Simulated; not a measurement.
# F6CdPt, PBE: a self-consistent calculation at fixed positions

Program: an electronic-structure code (development build), plane waves with its own PAW datasets. The cell is strained, with displaced atoms. It was generated, and needn't be a real material.

## Input

Lengths are in Å, energies in eV and positions fractional. Keys for the starting density, mixing and convergence are left out.

```yaml
crystal:
  lattice:
    - [5.019096, -0.12088, 0.004474]
    - [-2.614233, 4.292146, 0.022217]
    - [-2.540182, 1.497901, 4.618062]
  atoms:
    - { symbol: F, position: [0.245417, 0.13171, 0.728419] }
    - { symbol: F, position: [0.889141, 0.381285, 0.765936] }
    - { symbol: F, position: [0.634133, 0.757449, 0.796572] }
    - { symbol: F, position: [0.758927, 0.918796, 0.209367] }
    - { symbol: F, position: [0.012598, 0.585206, 0.195557] }
    - { symbol: F, position: [0.374564, 0.240194, 0.217691] }
    - { symbol: Cd, position: [0.497245, 0.540487, 0.471627] }
    - { symbol: Pt, position: [0.024306, 0.02375, 0.002643] }
kpoints:
  mp_grid: { grid: [5, 5, 4], shift: [0.0, 0.5, 0.0] }
magnetization:
  spin_polarized: false
scf:
  occupations: { method: fermi_dirac, width: 0.0225 }
  lower_state_search: "off"
hamiltonian:
  pseudopotentials: { kind: paw }
  xc: pbe
basis:
  ecutwfc: 420
```

## Result

- Free energy: -25621.3392 eV per cell, -3202.6674 eV per atom (its zero depends on the PAW datasets)
- Energy extrapolated to zero smearing: -25621.3392 eV per cell
- Valence electrons: 80
- k-points at the start of the run: 51
- Spin: not polarised

Electrons near each atom are the smooth valence density's integral over a sphere (radii in Å: F 0.96, Cd 1.40, Pt 1.40). The spheres may overlap, only waves up to 11 Å⁻¹ are summed, and the values aren't ionic charges.

| Atom | Electrons |
|---|---|
| F 1 | 6.76 |
| F 2 | 6.76 |
| F 3 | 6.81 |
| F 4 | 6.83 |
| F 5 | 6.73 |
| F 6 | 6.97 |
| Cd 7 | 19.05 |
| Pt 8 | 18.56 |

Long-wave Fourier components of the smooth valence density, as the integral over the cell of the density times exp(-iG·r), in electrons:

| h k l | d, Å | Re | Im |
|---|---|---|---|
| 0 0 1 | 4.612 | 4.37 | -2.71 |
| 1 -1 -1 | 4.205 | -0.17 | -0.74 |
| 1 0 0 | 4.048 | 0.17 | 1.43 |
| 0 1 0 | 4.030 | -1.91 | -0.54 |
| 1 -1 0 | 3.711 | 31.4 | 2.49 |
| 0 1 1 | 3.626 | 28.1 | -1.31 |
| 1 0 -1 | 3.592 | 28.2 | -0.20 |
| 1 -1 -2 | 2.727 | 22.2 | 0.54 |
| 1 0 1 | 2.686 | 21.1 | 2.61 |
| 0 1 -1 | 2.662 | 17.4 | -3.81 |
| 1 -2 -1 | 2.510 | 8.23 | 5.47 |
| 2 -1 -1 | 2.507 | 7.97 | -0.73 |
| 1 1 0 | 2.407 | 2.02 | -6.03 |
| 1 -1 1 | 2.339 | -3.91 | -3.59 |

This state isn't known to be the ground state.
